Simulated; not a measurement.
# Pr3InO, PBE +U: a self-consistent calculation at fixed positions

Program: an electronic-structure code (development build), plane waves with its own PAW datasets. The cell is strained, with displaced atoms. It was generated, and needn't be a real material.

## Input

Lengths are in Å, energies in eV and positions fractional. Keys for the starting density, mixing and convergence are left out.

```yaml
crystal:
  lattice:
    - [4.795101, 0.000727, 7.4e-05]
    - [0.000727, 4.793517, -0.000256]
    - [7.4e-05, -0.000256, 4.794783]
  atoms:
    - { symbol: Pr, position: [0.017694, 0.501735, 0.516295], spin: 2, spin_axis: [1.0, 0.0, 0.0] }
    - { symbol: Pr, position: [0.485565, 0.998061, 0.504606], spin: 2, spin_axis: [-0.5, 0.86602, 0.0] }
    - { symbol: Pr, position: [0.497659, 0.501857, 0.008159], spin: 2, spin_axis: [-0.49999, -0.86603, 0.0] }
    - { symbol: In, position: [0.00895, 0.017875, 0.98916] }
    - { symbol: O, position: [0.494232, 0.48764, 0.507391] }
kpoints:
  mp_grid: { grid: [4, 4, 4], shift: [0.0, 0.0, 0.0] }
magnetization:
  noncollinear: true
  spin_orbit: false
scf:
  occupations: { method: methfessel_paxton, width: 0.2194 }
hamiltonian:
  pseudopotentials: { kind: paw }
  xc: pbe
  hubbard:
    sites: [{ species: Pr, l: f, u_eff: 2.05 }]
    projectors: all-electron-ortho-atomic
basis:
  ecutwfc: 420
```

## Result

- Free energy: -26971.4957 eV per cell, -5394.2991 eV per atom (its zero depends on the PAW datasets)
- Energy extrapolated to zero smearing: -26971.4967 eV per cell
- Valence electrons: 58
- k-points at the start of the run: 64
- Spin: spinor wavefunctions
- Total spin moment of the cell: about (-5.8, 2.9, 1.4) μB

Electrons near each atom are the smooth valence density's integral over a sphere (radii in Å: Pr 1.40, In 1.40, O 0.95). The spheres may overlap, only waves up to 11 Å⁻¹ are summed, and the values aren't ionic charges. The spin moments are the program's own, under a smooth weight round each atom that overlaps its neighbours', so an atom can show some of a neighbour's spin and they needn't add up to the total.

| Atom | Electrons | Spin moment (x, y, z), μB |
|---|---|---|
| Pr 1 | 10.63 | -1.70, 0.84, 0.40 |
| Pr 2 | 10.62 | -1.69, 0.84, 0.40 |
| Pr 3 | 10.62 | -1.67, 0.85, 0.40 |
| In 4 | 11.62 | 0.01, -0.01, 0.00 |
| O 5 | 5.77 | -0.07, 0.04, 0.02 |

Eigenvalues of the Hubbard occupation matrices (spin and orbital together):

- Pr 1 4f: 0.00 0.01 0.01 0.01 0.01 0.01 0.02 0.02 0.02 0.03 0.04 0.04 0.98 0.98
- Pr 2 4f: 0.00 0.01 0.01 0.01 0.01 0.01 0.01 0.02 0.02 0.03 0.03 0.04 0.98 0.98
- Pr 3 4f: 0.00 0.01 0.01 0.01 0.01 0.01 0.01 0.02 0.02 0.03 0.03 0.04 0.98 0.98

Long-wave Fourier components of the smooth valence density, as its integral over the cell times exp(-iG·r), in electrons:

| h k l | d, Å | Re | Im |
|---|---|---|---|
| 1 0 0 | 4.795 | -4.03 | -2.76 |
| 0 0 1 | 4.795 | -3.97 | 1.69 |
| 0 1 0 | 4.793 | -4.04 | -1.27 |
| 1 1 0 | 3.391 | 6.48 | -0.70 |
| 1 0 1 | 3.391 | 6.70 | 2.10 |
| 1 0 -1 | 3.390 | 6.44 | -0.23 |
| 0 1 -1 | 3.390 | 6.38 | -0.85 |
| 0 1 1 | 3.390 | 6.53 | -0.44 |
| 1 -1 0 | 3.390 | 6.57 | 0.61 |
| 1 1 -1 | 2.768 | 17.4 | -1.50 |
| 1 1 1 | 2.768 | 17.4 | -1.97 |
| 1 -1 1 | 2.768 | 17.4 | 0.35 |
| 1 -1 -1 | 2.768 | 17.5 | 0.81 |
| 2 0 0 | 2.398 | 21.0 | -0.41 |

This state isn't known to be the ground state. An open f shell has many self-consistent states, and a run often ends in a higher one.
